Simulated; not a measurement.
# PtNiP2Tm, r2SCAN: a self-consistent calculation at fixed positions

Program: an electronic-structure code (development build), plane waves with its own PAW datasets. The cell is a crystal's, with a point defect. It was generated, and needn't be a real material.

## Input

Lengths are in Å, energies in eV and positions fractional. Keys for the starting density, mixing and convergence are left out.

```yaml
crystal:
  lattice:
    - [-0.014058, 3.951405, -0.001987]
    - [3.940179, -0.014058, 0.009605]
    - [1.951365, 1.971093, -4.718125]
  atoms:
    - { symbol: Pt, position: [0.742391, 0.210399, 0.506369] }
    - { symbol: Ni, position: [0.240354, 0.771421, 0.506122] }
    - { symbol: P, position: [0.406851, 0.383823, 0.238892] }
    - { symbol: P, position: [0.618042, 0.617618, 0.745156] }
    - { symbol: Tm, position: [0.0012, 0.973755, 0.006118] }
kpoints:
  mp_grid: { grid: [5, 5, 4], shift: [0.0, 0.5, 0.5] }
magnetization:
  spin_polarized: false
scf:
  occupations: { method: fermi_dirac, width: 0.0198 }
  lower_state_search: standard
hamiltonian:
  pseudopotentials: { kind: paw }
  xc: r2scan
basis:
  ecutwfc: 500
```

## Result

- Free energy: -32826.6105 eV per cell, -6565.3221 eV per atom (its zero depends on the PAW datasets)
- Energy extrapolated to zero smearing: -32826.6010 eV per cell
- Valence electrons: 69
- k-points at the start of the run: 50
- Spin: not polarised

Electrons near each atom are the smooth valence density's integral over a sphere (radii in Å: Pt 1.40, Ni 1.38, P 1.39, Tm 1.40). The spheres may overlap, only waves up to 11 Å⁻¹ are summed, and the values aren't ionic charges.

| Atom | Electrons |
|---|---|
| Pt 1 | 17.67 |
| Ni 2 | 18.19 |
| P 3 | 5.18 |
| P 4 | 5.39 |
| Tm 5 | 21.00 |

Long-wave Fourier components of the smooth valence density, as its integral over the cell times exp(-iG·r), in electrons:

| h k l | d, Å | Re | Im |
|---|---|---|---|
| 0 0 1 | 4.722 | -11.0 | 0.46 |
| 1 0 1 | 3.646 | 14.1 | 1.44 |
| 1 0 0 | 3.644 | 13.8 | -1.98 |
| 0 1 0 | 3.643 | 18.7 | 5.31 |
| 0 1 1 | 3.630 | 8.71 | -0.16 |
| 1 -1 0 | 2.800 | -5.07 | -3.36 |
| 1 1 1 | 2.780 | -5.03 | 0.58 |
| 0 1 -1 | 2.465 | 11.2 | -1.04 |
| 1 0 2 | 2.463 | 15.5 | -4.60 |
| 1 0 -1 | 2.461 | 14.6 | 3.73 |
| 0 1 2 | 2.454 | 19.3 | 4.70 |
| 1 -1 1 | 2.413 | 33.5 | -3.01 |
| 1 -1 -1 | 2.404 | 33.8 | -0.38 |
| 1 1 0 | 2.399 | 33.9 | 3.71 |

This state isn't known to be the ground state.
